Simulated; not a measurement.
# Mn2V2O7, r2SCAN +U: a self-consistent calculation at fixed positions

Program: an electronic-structure code (development build), plane waves with its own PAW datasets. The cell matches entry 9009314 of the Crystallography Open Database, at 1.009 times its volume per atom.

## Input

Lengths are in Å, energies in eV and positions fractional. Keys for the starting density, mixing and convergence are left out.

```yaml
crystal:
  lattice:
    - [3.36957581, 4.37257501, 0.0]
    - [3.36957581, -4.37257501, 0.0]
    - [1.17122222, 0.0, -4.84123641]
  atoms:
    - { symbol: Mn, position: [0.311, 0.689, 0.5] }
    - { symbol: Mn, position: [0.689, 0.311, 0.5] }
    - { symbol: V, position: [0.239, 0.239, 0.097] }
    - { symbol: V, position: [0.761, 0.761, 0.903] }
    - { symbol: O, position: [0.0, 0.0, 0.0] }
    - { symbol: O, position: [0.41, 0.41, 0.781] }
    - { symbol: O, position: [0.59, 0.59, 0.219] }
    - { symbol: O, position: [0.392, 0.07, 0.286] }
    - { symbol: O, position: [0.93, 0.608, 0.714] }
    - { symbol: O, position: [0.608, 0.93, 0.714] }
    - { symbol: O, position: [0.07, 0.392, 0.286] }
kpoints:
  mp_grid: { grid: [4, 4, 4], shift: [0.0, 0.0, 0.0] }
magnetization:
  spin_polarized: true
scf:
  occupations: { method: fermi_dirac }
hamiltonian:
  pseudopotentials: { kind: paw }
  xc: r2scan
  hubbard:
    projectors: atomic
    sites:
      - { species: Mn, l: d, u_eff: 2.47 }
      - { species: V, l: d, u_eff: 1.36 }
basis:
  ecutwfc: 500
```

## Result

- Free energy: -17625.9452 eV per cell, -1602.3587 eV per atom (its zero depends on the PAW datasets)
- Energy extrapolated to zero smearing: -17625.9452 eV per cell
- Valence electrons: 98
- k-points at the start of the run: 36 (the crystal's symmetry wasn't imposed)
- Spin: collinear
- Total spin moment of the cell: about -10.0 μB

Electrons near each atom are the smooth valence density's integral over a sphere (radii in Å: Mn 1.40, V 1.40, O 0.95). The spheres may overlap, only waves up to 11 Å⁻¹ are summed, and the values aren't ionic charges. The spin moments are the program's own, from other spheres that don't overlap.

| Atom | Electrons | Spin moment, μB |
|---|---|---|
| Mn 1 | 13.98 | -4.20 |
| Mn 2 | 13.98 | -4.20 |
| V 3 | 14.65 | -0.16 |
| V 4 | 14.65 | -0.16 |
| O 5 | 5.78 | 0.00 |
| O 6 | 5.80 | 0.00 |
| O 7 | 5.80 | 0.00 |
| O 8 | 5.77 | 0.01 |
| O 9 | 5.77 | 0.01 |
| O 10 | 5.77 | 0.01 |
| O 11 | 5.77 | 0.01 |

Long-wave Fourier components of the smooth valence density, as its integral over the cell times exp(-iG·r), in electrons:

| h k l | d, Å | Re | Im |
|---|---|---|---|
| 0 1 0 | 5.243 | -10.5 | 0.00 |
| 1 0 0 | 5.243 | -10.5 | 0.00 |
| 0 0 1 | 4.841 | -5.34 | 0.00 |
| 1 -1 0 | 4.373 | 9.15 | 0.00 |
| 0 1 1 | 3.946 | -3.04 | 0.00 |
| 1 0 1 | 3.946 | -3.04 | 0.00 |
| 1 1 0 | 3.275 | -5.28 | 0.00 |
| 0 1 -1 | 3.264 | 26.4 | 0.00 |
| 1 0 -1 | 3.264 | 26.4 | 0.00 |
| 1 -1 1 | 3.245 | 37.7 | 0.00 |
| 1 -1 -1 | 3.245 | 37.7 | 0.00 |
| 1 1 1 | 3.068 | -38.6 | 0.00 |
| 1 -2 0 | 2.663 | 13.7 | 0.00 |
| 2 -1 0 | 2.663 | 13.7 | 0.00 |

This state isn't known to be the ground state.
